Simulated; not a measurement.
# GeCu2Se5K, PBE: a self-consistent calculation at fixed positions

Program: an electronic-structure code (development build), plane waves with its own PAW datasets. The cell is a crystal's, with a point defect. It was generated, and needn't be a real material.

## Input

Lengths are in Å, energies in eV and positions fractional. Keys for the starting density, mixing and convergence are left out.

```yaml
crystal:
  lattice:
    - [-0.156913, 6.12697, 0.007049]
    - [6.091214, -0.156913, -0.153889]
    - [3.115108, 2.978252, -5.704234]
  atoms:
    - { symbol: Ge, position: [0.479542, 0.480515, 0.022071] }
    - { symbol: Cu, position: [0.230438, 0.775666, 0.519512] }
    - { symbol: Cu, position: [0.72719, 0.232742, 0.518107] }
    - { symbol: Se, position: [0.394737, 0.439973, 0.696666] }
    - { symbol: Se, position: [0.552706, 0.09211, 0.318582] }
    - { symbol: Se, position: [0.8828, 0.847446, 0.717102] }
    - { symbol: Se, position: [0.120706, 0.595936, 0.267283] }
    - { symbol: K, position: [0.044574, 0.00776, 0.979439] }
    - { symbol: Se, position: [0.23968, 0.195415, 0.286772] }
kpoints:
  mp_grid: { grid: [4, 4, 3], shift: [0.5, 0.5, 0.0] }
magnetization:
  spin_polarized: false
scf:
  occupations: { method: fermi_dirac }
  lower_state_search: "off"
hamiltonian:
  pseudopotentials: { kind: paw }
  xc: pbe
total_charge: -2
basis:
  ecutwfc: 420
```

## Result

- Free energy: -46404.0040 eV per cell, -5156.0004 eV per atom (its zero depends on the PAW datasets)
- Energy extrapolated to zero smearing: -46403.9833 eV per cell
- Valence electrons: 143
- k-points at the start of the run: 24
- Spin: not polarised

Electrons near each atom are the smooth valence density's integral over a sphere (radii in Å: Ge 1.40, Cu 1.40, Se 1.40, K 1.40). The spheres may overlap, only waves up to 11 Å⁻¹ are summed, and the values aren't ionic charges.

| Atom | Electrons |
|---|---|
| Ge 1 | 14.12 |
| Cu 2 | 19.24 |
| Cu 3 | 18.48 |
| Se 4 | 15.23 |
| Se 5 | 15.75 |
| Se 6 | 15.36 |
| Se 7 | 15.31 |
| K 8 | 8.13 |
| Se 9 | 16.49 |

Long-wave Fourier components of the smooth valence density, as its integral over the cell times exp(-iG·r), in electrons:

| h k l | d, Å | Re | Im |
|---|---|---|---|
| 0 0 1 | 5.625 | -33.5 | -10.0 |
| 0 1 1 | 5.467 | -30.0 | -2.00 |
| 1 0 0 | 5.378 | -8.28 | -21.8 |
| 1 0 1 | 5.376 | -18.8 | 2.90 |
| 0 1 0 | 5.237 | -0.47 | -8.35 |
| 1 -1 0 | 4.428 | -2.13 | -10.7 |
| 1 1 1 | 4.207 | -16.7 | 15.6 |
| 1 -1 -1 | 3.545 | 47.5 | -24.6 |
| 1 1 2 | 3.428 | 63.1 | -50.6 |
| 1 -1 1 | 3.417 | 39.1 | 33.5 |
| 1 1 0 | 3.313 | 29.2 | 41.5 |
| 0 1 2 | 3.268 | 10.7 | 14.6 |
| 1 0 -1 | 3.198 | 16.5 | -2.80 |
| 1 0 2 | 3.197 | -4.86 | 11.5 |

This state isn't known to be the ground state.
